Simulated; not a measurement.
# TmB2, PBE: a self-consistent calculation at fixed positions

Program: an electronic-structure code (development build), plane waves with its own PAW datasets. The cell is a known structure type with other elements put in, then strained and with its atoms displaced. It was generated, and needn't be a real material.

## Input

Lengths are in Å, energies in eV and positions fractional. Keys for the starting density, mixing and convergence are left out.

```yaml
crystal:
  lattice:
    - [1.584554, 2.795803, 0.001754]
    - [-1.566519, 2.78539, -0.005406]
    - [0.008694, -0.00256, 3.838831]
  atoms:
    - { symbol: Tm, position: [0.010061, 0.080539, 0.020389] }
    - { symbol: B, position: [0.264586, 0.418879, 0.448072] }
    - { symbol: B, position: [0.675204, 0.606455, 0.468813] }
kpoints:
  mp_grid: { grid: [6, 7, 5], shift: [0.5, 0.0, 0.0] }
magnetization:
  spin_polarized: false
scf:
  occupations: { method: fermi_dirac }
  lower_state_search: "off"
hamiltonian:
  pseudopotentials: { kind: paw }
  xc: pbe
basis:
  ecutwfc: 420
```

## Result

- Free energy: -13223.3862 eV per cell, -4407.7954 eV per atom (its zero depends on the PAW datasets)
- Energy extrapolated to zero smearing: -13223.2431 eV per cell
- Valence electrons: 29
- k-points at the start of the run: 105
- Spin: not polarised

Electrons near each atom are the smooth valence density's integral over a sphere (radii in Å: Tm 1.40, B 1.15). The spheres may overlap, only waves up to 11 Å⁻¹ are summed, and the values aren't ionic charges.

| Atom | Electrons |
|---|---|
| Tm 1 | 21.36 |
| B 2 | 3.22 |
| B 3 | 3.22 |

Long-wave Fourier components of the smooth valence density, as its integral over the cell times exp(-iG·r), in electrons:

| h k l | d, Å | Re | Im |
|---|---|---|---|
| 0 0 1 | 3.839 | 14.0 | -3.33 |
| 1 1 0 | 2.791 | 12.0 | -8.25 |
| 1 0 0 | 2.752 | 14.3 | -1.07 |
| 0 1 0 | 2.736 | 10.9 | -7.07 |
| 1 1 -1 | 2.259 | 12.0 | -5.57 |
| 1 1 1 | 2.256 | 10.4 | -8.02 |
| 1 0 1 | 2.240 | 12.8 | -2.28 |
| 0 1 -1 | 2.233 | 13.2 | -5.18 |
| 1 0 -1 | 2.233 | 13.2 | 0.77 |
| 0 1 1 | 2.223 | 11.4 | -7.26 |
| 0 0 2 | 1.919 | 11.3 | -2.36 |
| 2 1 0 | 1.607 | 7.22 | -5.27 |
| 1 2 0 | 1.597 | 4.38 | -7.76 |
| 1 1 -2 | 1.582 | 8.30 | -2.69 |

This state isn't known to be the ground state.
